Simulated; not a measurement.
# Sb2Na6, r2SCANh: a self-consistent calculation at fixed positions

Program: an electronic-structure code (development build), plane waves with its own PAW datasets. The cell is a known structure type with other elements put in, at an estimated volume. It was generated, and needn't be a real material.

## Input

Lengths are in Å, energies in eV and positions fractional. Keys for the starting density, mixing and convergence are left out.

```yaml
crystal:
  lattice:
    - [5.401784, 0.0, 0.0]
    - [-2.700892, 4.678086, 0.0]
    - [0.0, 0.0, 9.573095]
  atoms:
    - { symbol: Sb, position: [0.3333, 0.6667, 0.25] }
    - { symbol: Sb, position: [0.6666, 0.3333, 0.75] }
    - { symbol: Na, position: [0.0, 0.0, 0.25] }
    - { symbol: Na, position: [0.0, 0.0, 0.75] }
    - { symbol: Na, position: [0.3333, 0.6667, 0.583] }
    - { symbol: Na, position: [0.6666, 0.3333, 0.083] }
    - { symbol: Na, position: [0.3333, 0.6667, 0.917] }
    - { symbol: Na, position: [0.6667, 0.3334, 0.417] }
kpoints:
  mp_grid: { grid: [3, 3, 1], shift: [0, 0, 0] }
magnetization:
  spin_polarized: false
scf:
  occupations: { method: fermi_dirac }
hamiltonian:
  pseudopotentials: { kind: paw }
  xc: r2scanh
basis:
  ecutwfc: 500
```

## Result

The hybrid ran on the mesh above. Its free energy and density were then corrected to a 4×4×2 mesh, by adding the change that an r2SCAN run showed between the two meshes.

- Free energy: -21933.8885 eV per cell, -2741.7361 eV per atom (its zero depends on the PAW datasets)
- Valence electrons: 84
- k-points at the start of the run: 5
- Spin: not polarised

Electrons near each atom are the smooth valence density's integral over a sphere (radii in Å: Sb 1.40, Na 1.40). The spheres may overlap, only waves up to 11 Å⁻¹ are summed, and the values aren't ionic charges.

| Atom | Electrons |
|---|---|
| Sb 1 | 13.14 |
| Sb 2 | 13.14 |
| Na 3 | 8.27 |
| Na 4 | 8.27 |
| Na 5 | 8.21 |
| Na 6 | 8.21 |
| Na 7 | 8.21 |
| Na 8 | 8.21 |

Long-wave Fourier components of the smooth valence density, as its integral over the cell times exp(-iG·r), in electrons:

| h k l | d, Å | Re | Im |
|---|---|---|---|
| 0 0 2 | 4.787 | -24.3 | 0.00 |
| 0 1 0 | 4.678 | -12.1 | 0.00 |
| 1 0 0 | 4.678 | -12.1 | -0.01 |
| 1 -1 0 | 4.678 | -12.1 | -0.01 |
| 0 1 1 | 4.203 | 6.84 | 0.00 |
| 0 1 -1 | 4.203 | -6.83 | 0.00 |
| 1 0 1 | 4.203 | -6.83 | -0.01 |
| 1 0 -1 | 4.203 | 6.83 | 0.00 |
| 1 -1 1 | 4.203 | 6.83 | 0.00 |
| 1 -1 -1 | 4.203 | -6.83 | 0.00 |
| 0 1 2 | 3.346 | -11.2 | 0.00 |
| 0 1 -2 | 3.346 | -11.2 | 0.00 |
| 1 0 2 | 3.346 | -11.2 | 0.01 |
| 1 0 -2 | 3.346 | -11.2 | 0.00 |

This state isn't known to be the ground state.
